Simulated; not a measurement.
# PdCs2Br6, r2SCAN: a self-consistent calculation at fixed positions

Program: an electronic-structure code (development build), plane waves with its own PAW datasets. The cell is a known structure type with other elements put in, at an estimated volume. It was generated, and needn't be a real material.

## Input

Lengths are in Å, energies in eV and positions fractional. Keys for the starting density, mixing and convergence are left out.

```yaml
crystal:
  lattice:
    - [-4.159541, 4.159541, 4.27664]
    - [4.159541, -4.159541, 4.27664]
    - [4.159541, 4.159541, -4.27664]
  atoms:
    - { symbol: Pd, position: [0.0, 0.0, 0.0] }
    - { symbol: Cs, position: [0.75, 0.25, 0.5] }
    - { symbol: Cs, position: [0.25, 0.75, 0.5] }
    - { symbol: Br, position: [0.79379, 0.79379, 0.58758] }
    - { symbol: Br, position: [0.79379, 0.20621, 0.0] }
    - { symbol: Br, position: [0.20621, 0.20621, 0.41242] }
    - { symbol: Br, position: [0.20621, 0.79379, 0.0] }
    - { symbol: Br, position: [0.65006, 0.65006, 0.0] }
    - { symbol: Br, position: [0.34994, 0.34994, 0.0] }
kpoints:
  mp_grid: { grid: [3, 3, 3], shift: [0.0, 0.0, 0.0] }
magnetization:
  spin_polarized: false
scf:
  occupations: { method: fermi_dirac, width: 0.0156 }
  lower_state_search: "off"
hamiltonian:
  pseudopotentials: { kind: paw }
  xc: r2scan
basis:
  ecutwfc: 500
```

## Result

- Free energy: -35124.7720 eV per cell, -3902.7524 eV per atom (its zero depends on the PAW datasets)
- Energy extrapolated to zero smearing: -35124.7720 eV per cell
- Valence electrons: 78
- k-points at the start of the run: 6
- Spin: not polarised

Electrons near each atom are the smooth valence density's integral over a sphere (radii in Å: Pd 1.40, Cs 1.40, Br 1.40). The spheres may overlap, only waves up to 11 Å⁻¹ are summed, and the values aren't ionic charges.

| Atom | Electrons |
|---|---|
| Pd 1 | 17.34 |
| Cs 2 | 6.69 |
| Cs 3 | 6.69 |
| Br 4 | 6.14 |
| Br 5 | 6.14 |
| Br 6 | 6.14 |
| Br 7 | 6.14 |
| Br 8 | 5.93 |
| Br 9 | 5.93 |

Long-wave Fourier components of the smooth valence density, as the integral over the cell of the density times exp(-iG·r), in electrons:

| h k l | d, Å | Re | Im |
|---|---|---|---|
| 0 1 0 | 5.964 | 15.4 | 0.00 |
| 0 1 -1 | 5.964 | 15.4 | 0.00 |
| 1 0 0 | 5.964 | 15.4 | 0.00 |
| 1 0 -1 | 5.964 | 15.4 | 0.00 |
| 0 0 1 | 5.883 | 15.6 | 0.00 |
| 1 -1 0 | 5.883 | 15.6 | 0.00 |
| 1 1 -1 | 4.277 | 19.5 | 0.00 |
| 1 -1 1 | 4.160 | 17.1 | 0.00 |
| 1 -1 -1 | 4.160 | 17.1 | 0.00 |
| 0 2 -1 | 3.459 | 19.2 | 0.00 |
| 1 1 0 | 3.459 | 19.2 | 0.00 |
| 1 1 -2 | 3.459 | 19.2 | 0.00 |
| 2 0 -1 | 3.459 | 19.2 | 0.00 |
| 0 1 1 | 3.412 | 5.26 | 0.00 |

This state isn't known to be the ground state.
